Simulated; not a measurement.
# Sb4S4Ni4, r2SCAN: a self-consistent calculation at fixed positions

Program: an electronic-structure code (development build), plane waves with its own PAW datasets. The cell is strained, with displaced atoms. It was generated, and needn't be a real material.

## Input

Lengths are in Å, energies in eV and positions fractional. Keys for the starting density, mixing and convergence are left out.

```yaml
crystal:
  lattice:
    - [5.758097, 0.052451, -0.008306]
    - [0.052451, 5.841689, 0.035217]
    - [-0.008306, 0.035217, 5.734111]
  atoms:
    - { symbol: Sb, position: [0.38497, 0.374257, 0.39339] }
    - { symbol: Sb, position: [0.10928, 0.613796, 0.880226] }
    - { symbol: Sb, position: [0.892622, 0.114419, 0.636688] }
    - { symbol: Sb, position: [0.618733, 0.876575, 0.121793] }
    - { symbol: S, position: [0.602247, 0.612904, 0.637739] }
    - { symbol: S, position: [0.878364, 0.380091, 0.114065] }
    - { symbol: S, position: [0.117893, 0.884938, 0.391492] }
    - { symbol: S, position: [0.385877, 0.117689, 0.883213] }
    - { symbol: Ni, position: [0.001294, 0.008228, 0.990034] }
    - { symbol: Ni, position: [0.492378, 0.990813, 0.512277] }
    - { symbol: Ni, position: [0.485126, 0.505217, 0.987351] }
    - { symbol: Ni, position: [0.012268, 0.501185, 0.492765] }
kpoints:
  mp_grid: { grid: [3, 3, 3], shift: [0.5, 0.0, 0.5] }
magnetization:
  spin_polarized: false
scf:
  occupations: { method: fermi_dirac }
  lower_state_search: "off"
hamiltonian:
  pseudopotentials: { kind: paw }
  xc: r2scan
basis:
  ecutwfc: 500
```

## Result

- Free energy: -53003.1486 eV per cell, -4416.9290 eV per atom (its zero depends on the PAW datasets)
- Energy extrapolated to zero smearing: -53003.0755 eV per cell
- Valence electrons: 156
- k-points at the start of the run: 14
- Spin: not polarised

Electrons near each atom are the smooth valence density's integral over a sphere (radii in Å: Sb 1.40, S 1.32, Ni 1.38). The spheres may overlap, only waves up to 11 Å⁻¹ are summed, and the values aren't ionic charges.

| Atom | Electrons |
|---|---|
| Sb 1 | 13.37 |
| Sb 2 | 13.41 |
| Sb 3 | 13.46 |
| Sb 4 | 13.34 |
| S 5 | 5.57 |
| S 6 | 5.53 |
| S 7 | 5.54 |
| S 8 | 5.56 |
| Ni 9 | 18.24 |
| Ni 10 | 18.11 |
| Ni 11 | 18.22 |
| Ni 12 | 18.08 |

Long-wave Fourier components of the smooth valence density, as its integral over the cell times exp(-iG·r), in electrons:

| h k l | d, Å | Re | Im |
|---|---|---|---|
| 0 1 0 | 5.841 | 0.06 | 0.39 |
| 1 0 0 | 5.757 | 0.48 | -3.85 |
| 0 0 1 | 5.734 | 0.49 | 5.16 |
| 1 1 0 | 4.138 | -0.47 | 13.2 |
| 0 1 1 | 4.117 | 0.65 | 14.2 |
| 1 0 -1 | 4.069 | 0.66 | -10.4 |
| 0 1 -1 | 4.067 | -0.71 | 11.5 |
| 1 -1 0 | 4.064 | 1.21 | 17.1 |
| 1 0 1 | 4.056 | 1.42 | 15.4 |
| 1 1 1 | 3.366 | 37.0 | 10.2 |
| 1 1 -1 | 3.345 | 37.1 | -11.2 |
| 1 -1 -1 | 3.332 | 37.2 | 7.71 |
| 1 -1 1 | 3.299 | 35.3 | -3.16 |
| 0 2 0 | 2.920 | 57.3 | -0.76 |

This state isn't known to be the ground state.
